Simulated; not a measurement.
# As2Te2, a composed functional: a self-consistent calculation at fixed positions

Program: an electronic-structure code (development build), plane waves with its own PAW datasets. The cell is a known structure type with other elements put in, at an estimated volume. It was generated, and needn't be a real material.

## Input

Lengths are in Å, energies in eV and positions fractional. Keys for the starting density, mixing and convergence are left out.

```yaml
crystal:
  lattice:
    - [2.359696, 4.087108, 0.0]
    - [-2.359696, 4.087108, 0.0]
    - [0.0, 0.0, 7.653349]
  atoms:
    - { symbol: As, position: [0.33333, 0.33334, 0.0] }
    - { symbol: As, position: [0.66666, 0.66667, 0.5] }
    - { symbol: Te, position: [0.33333, 0.33334, 0.385] }
    - { symbol: Te, position: [0.66666, 0.66667, 0.885] }
kpoints:
  mp_grid: { grid: [3, 3, 1], shift: [0, 0, 0] }
magnetization:
  spin_polarized: false
scf:
  occupations: { method: methfessel_paxton, width: 0.0445 }
hamiltonian:
  pseudopotentials: { kind: paw }
  xc: { preset: r2scan0, exx: 0.236 }
basis:
  ecutwfc: 500
```

## Result

The hybrid ran on the mesh above. Its free energy and density were then corrected to a 5×5×3 mesh, by adding the change that an r2SCAN run showed between the two meshes.

- Free energy: -23714.0971 eV per cell, -5928.5243 eV per atom (its zero depends on the PAW datasets)
- Valence electrons: 62
- k-points at the start of the run: 3
- Spin: not polarised

Electrons near each atom are the smooth valence density's integral over a sphere (radii in Å: As 1.40, Te 1.40). The spheres may overlap, only waves up to 11 Å⁻¹ are summed, and the values aren't ionic charges.

| Atom | Electrons |
|---|---|
| As 1 | 13.71 |
| As 2 | 13.71 |
| Te 3 | 13.94 |
| Te 4 | 13.94 |

Long-wave Fourier components of the smooth valence density, as its integral over the cell times exp(-iG·r), in electrons:

| h k l | d, Å | Re | Im |
|---|---|---|---|
| 0 1 0 | 4.087 | -23.4 | 0.00 |
| 1 0 0 | 4.087 | -23.4 | 0.00 |
| 1 1 0 | 4.087 | -23.4 | 0.00 |
| 0 0 2 | 3.827 | 25.6 | 22.1 |
| 1 1 1 | 3.605 | 12.3 | 5.23 |
| 1 1 -1 | 3.605 | -12.3 | 5.23 |
| 0 1 1 | 3.605 | -12.3 | -5.23 |
| 0 1 -1 | 3.605 | 12.3 | -5.23 |
| 1 0 1 | 3.605 | -12.3 | -5.23 |
| 1 0 -1 | 3.605 | 12.3 | -5.23 |
| 1 1 2 | 2.793 | -10.6 | -8.68 |
| 1 1 -2 | 2.793 | -10.6 | 8.68 |
| 0 1 2 | 2.793 | -10.6 | -8.68 |
| 0 1 -2 | 2.793 | -10.6 | 8.68 |

This state isn't known to be the ground state.
